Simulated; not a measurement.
# Ba2Co2S4, r2SCAN +U: a self-consistent calculation at fixed positions

Program: an electronic-structure code (development build), plane waves with its own PAW datasets. The cell matches entry 2020225 of the Crystallography Open Database, at 0.973 times its volume per atom.

## Input

Lengths are in Å, energies in eV and positions fractional. Keys for the starting density, mixing and convergence are left out.

```yaml
crystal:
  lattice:
    - [4.52858856, 0.0, 0.0]
    - [0.0, 8.85601663, 0.0]
    - [-4.49426246, 0.0, 4.53206676]
  atoms:
    - { symbol: Ba, position: [0.0, 0.1976, 0.25] }
    - { symbol: Ba, position: [0.0, 0.8024, 0.75] }
    - { symbol: Co, position: [0.0, 0.5938, 0.25] }
    - { symbol: Co, position: [0.0, 0.4062, 0.75] }
    - { symbol: S, position: [0.0, 0.849, 0.25] }
    - { symbol: S, position: [0.0, 0.151, 0.75] }
    - { symbol: S, position: [0.5, 0.5, 0.25] }
    - { symbol: S, position: [0.5, 0.5, 0.75] }
kpoints:
  mp_grid: { grid: [6, 2, 4], shift: [0.5, 0.0, 0.0] }
magnetization:
  spin_polarized: true
scf:
  occupations: { method: fermi_dirac, width: 0.1198 }
hamiltonian:
  pseudopotentials: { kind: paw }
  xc: r2scan
  hubbard:
    projectors: all-electron-ortho-atomic
    sites: [{ species: Co, l: d, u_eff: 5.71 }]
basis:
  ecutwfc: 500
```

## Result

- Free energy: -25823.6981 eV per cell, -3227.9623 eV per atom (its zero depends on the PAW datasets)
- Energy extrapolated to zero smearing: -25823.6977 eV per cell
- Valence electrons: 78
- k-points at the start of the run: 24 (the crystal's symmetry wasn't imposed)
- Spin: collinear
- Total spin moment of the cell: about 0.0 μB

Electrons near each atom are the smooth valence density's integral over a sphere (radii in Å: Ba 1.40, Co 1.39, S 1.32). The spheres may overlap, only waves up to 11 Å⁻¹ are summed, and the values aren't ionic charges. The spin moments are the program's own, from other spheres that don't overlap.

| Atom | Electrons | Spin moment, μB |
|---|---|---|
| Ba 1 | 7.36 | 0.01 |
| Ba 2 | 7.36 | -0.01 |
| Co 3 | 16.41 | 2.60 |
| Co 4 | 16.41 | -2.60 |
| S 5 | 5.44 | 0.02 |
| S 6 | 5.44 | -0.02 |
| S 7 | 5.58 | 0.00 |
| S 8 | 5.58 | 0.00 |

Long-wave Fourier components of the smooth valence density, as the integral over the cell of the density times exp(-iG·r), in electrons:

| h k l | d, Å | Re | Im |
|---|---|---|---|
| 0 1 0 | 8.856 | -26.0 | 0.00 |
| 0 2 0 | 4.428 | 7.60 | 0.00 |
| 0 1 1 | 4.035 | 12.2 | 0.00 |
| 0 1 -1 | 4.035 | -12.2 | 0.00 |
| 1 1 -1 | 4.032 | -12.2 | 0.00 |
| 1 -1 -1 | 4.032 | 12.2 | 0.00 |
| 1 0 0 | 3.216 | 33.3 | 0.00 |
| 1 0 -2 | 3.191 | -33.2 | 0.00 |
| 0 2 1 | 3.167 | -22.6 | 0.00 |
| 0 2 -1 | 3.167 | 22.6 | 0.00 |
| 1 2 -1 | 3.166 | 22.6 | 0.00 |
| 1 -2 -1 | 3.166 | -22.6 | 0.00 |
| 1 1 0 | 3.022 | -9.81 | 0.00 |
| 1 -1 0 | 3.022 | -9.81 | 0.00 |

This state isn't known to be the ground state.
